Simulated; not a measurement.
# Mo2CaTeO6, a composed functional: a self-consistent calculation at fixed positions

Program: an electronic-structure code (development build), plane waves with its own PAW datasets. The cell is a known structure type with other elements put in, then strained and with its atoms displaced. It was generated, and needn't be a real material.

## Input

Lengths are in Å, energies in eV and positions fractional. Keys for the starting density, mixing and convergence are left out.

```yaml
crystal:
  lattice:
    - [-0.036923, 3.837369, 3.858629]
    - [3.797321, 0.107082, 3.714624]
    - [3.828286, 3.724329, 0.076116]
  atoms:
    - { symbol: Mo, position: [0.238527, 0.256341, 0.240768] }
    - { symbol: Mo, position: [0.748761, 0.738186, 0.749924] }
    - { symbol: Ca, position: [0.996919, 0.990948, 0.00106] }
    - { symbol: Te, position: [0.514404, 0.478173, 0.491917] }
    - { symbol: O, position: [0.735999, 0.264024, 0.286593] }
    - { symbol: O, position: [0.281651, 0.757699, 0.242879] }
    - { symbol: O, position: [0.26836, 0.723124, 0.737794] }
    - { symbol: O, position: [0.722488, 0.292449, 0.712072] }
    - { symbol: O, position: [0.259363, 0.284916, 0.734324] }
    - { symbol: O, position: [0.742243, 0.727408, 0.264443] }
kpoints:
  mp_grid: { grid: [4, 4, 4], shift: [0.0, 0.0, 0.0] }
magnetization:
  spin_polarized: false
scf:
  occupations: { method: methfessel_paxton, width: 0.0448 }
  lower_state_search: "off"
hamiltonian:
  pseudopotentials: { kind: paw }
  xc: { exchange: { slater: 0.81, pbe: 0.19 }, correlation: lda }
basis:
  ecutwfc: 420
```

## Result

- Free energy: -21735.3032 eV per cell, -2173.5303 eV per atom (its zero depends on the PAW datasets)
- Energy extrapolated to zero smearing: -21735.3029 eV per cell
- Valence electrons: 90
- k-points at the start of the run: 36
- Spin: not polarised

Electrons near each atom are the smooth valence density's integral over a sphere (radii in Å: Mo 1.40, Ca 1.40, Te 1.40, O 0.95). The spheres may overlap, only waves up to 11 Å⁻¹ are summed, and the values aren't ionic charges.

| Atom | Electrons |
|---|---|
| Mo 1 | 12.17 |
| Mo 2 | 12.17 |
| Ca 3 | 9.77 |
| Te 4 | 18.58 |
| O 5 | 6.07 |
| O 6 | 5.86 |
| O 7 | 5.79 |
| O 8 | 6.09 |
| O 9 | 5.95 |
| O 10 | 5.89 |

Long-wave Fourier components of the smooth valence density, as its integral over the cell times exp(-iG·r), in electrons:

| h k l | d, Å | Re | Im |
|---|---|---|---|
| 1 0 0 | 4.465 | -7.31 | 1.30 |
| 1 1 1 | 4.408 | -9.60 | -0.41 |
| 0 0 1 | 4.286 | -7.30 | -0.62 |
| 0 1 0 | 4.240 | -9.67 | -1.00 |
| 0 1 1 | 3.831 | 9.27 | 1.37 |
| 1 1 0 | 3.743 | 9.15 | -1.04 |
| 1 0 1 | 3.723 | 9.51 | -3.78 |
| 2 1 1 | 2.721 | 19.6 | 2.44 |
| 1 0 -1 | 2.701 | 19.2 | -2.62 |
| 1 -1 0 | 2.671 | 19.1 | -2.22 |
| 1 1 2 | 2.669 | 19.4 | 2.93 |
| 1 2 1 | 2.654 | 19.0 | 3.16 |
| 0 1 -1 | 2.565 | 18.5 | 4.44 |
| 1 -1 -1 | 2.324 | -1.69 | 1.92 |

This state isn't known to be the ground state.
